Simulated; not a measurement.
# W2Zn2O8, r2SCAN: a self-consistent calculation at fixed positions

Program: an electronic-structure code (development build), plane waves with its own PAW datasets. The cell is strained, with displaced atoms. It was generated, and needn't be a real material.

## Input

Lengths are in Å, energies in eV and positions fractional. Keys for the starting density, mixing and convergence are left out.

```yaml
crystal:
  lattice:
    - [4.497826, 0.030351, 0.047955]
    - [0.037009, 5.518095, -0.11141]
    - [-0.000343, -0.096334, 4.851045]
  atoms:
    - { symbol: W, position: [0.994136, 0.180147, 0.262218] }
    - { symbol: W, position: [0.992096, 0.817726, 0.750731] }
    - { symbol: Zn, position: [0.502022, 0.686032, 0.255965] }
    - { symbol: Zn, position: [0.507955, 0.311161, 0.753928] }
    - { symbol: O, position: [0.210411, 0.110012, 0.926687] }
    - { symbol: O, position: [0.782612, 0.09826, 0.568052] }
    - { symbol: O, position: [0.779909, 0.905473, 0.073825] }
    - { symbol: O, position: [0.220085, 0.900222, 0.444288] }
    - { symbol: O, position: [0.263448, 0.371508, 0.399347] }
    - { symbol: O, position: [0.732795, 0.371955, 0.092121] }
    - { symbol: O, position: [0.73671, 0.626253, 0.600938] }
    - { symbol: O, position: [0.263657, 0.601219, 0.892901] }
kpoints:
  mp_grid: { grid: [4, 3, 4], shift: [0.0, 0.5, 0.0] }
magnetization:
  spin_polarized: false
scf:
  occupations: { method: methfessel_paxton, width: 0.0238 }
  lower_state_search: "off"
hamiltonian:
  pseudopotentials: { kind: paw }
  xc: r2scan
basis:
  ecutwfc: 500
```

## Result

- Free energy: -31998.2042 eV per cell, -2666.5170 eV per atom (its zero depends on the PAW datasets)
- Energy extrapolated to zero smearing: -31998.2042 eV per cell
- Valence electrons: 100
- k-points at the start of the run: 26
- Spin: not polarised

Electrons near each atom are the smooth valence density's integral over a sphere (radii in Å: W 1.40, Zn 1.40, O 0.95). The spheres may overlap, only waves up to 11 Å⁻¹ are summed, and the values aren't ionic charges.

| Atom | Electrons |
|---|---|
| W 1 | 14.07 |
| W 2 | 13.95 |
| Zn 3 | 11.79 |
| Zn 4 | 12.07 |
| O 5 | 5.89 |
| O 6 | 5.96 |
| O 7 | 5.92 |
| O 8 | 5.91 |
| O 9 | 5.89 |
| O 10 | 5.86 |
| O 11 | 5.92 |
| O 12 | 5.80 |

Long-wave Fourier components of the smooth valence density, as its integral over the cell times exp(-iG·r), in electrons:

| h k l | d, Å | Re | Im |
|---|---|---|---|
| 0 1 0 | 5.514 | 3.04 | -1.19 |
| 0 0 1 | 4.848 | -1.08 | 0.84 |
| 1 0 0 | 4.497 | 2.44 | 1.44 |
| 0 1 -1 | 3.716 | 0.81 | -0.61 |
| 0 1 1 | 3.571 | -2.57 | -1.46 |
| 1 1 0 | 3.509 | 17.8 | 0.85 |
| 1 -1 0 | 3.462 | 18.6 | 0.98 |
| 1 0 1 | 3.315 | -0.28 | 0.72 |
| 1 0 -1 | 3.279 | -0.55 | 0.17 |
| 1 1 -1 | 2.866 | 26.0 | 1.62 |
| 1 -1 1 | 2.863 | 25.5 | -0.27 |
| 1 1 1 | 2.820 | -24.9 | 1.28 |
| 1 -1 -1 | 2.774 | -26.0 | -0.31 |
| 0 2 0 | 2.757 | -13.9 | -0.35 |

This state isn't known to be the ground state.
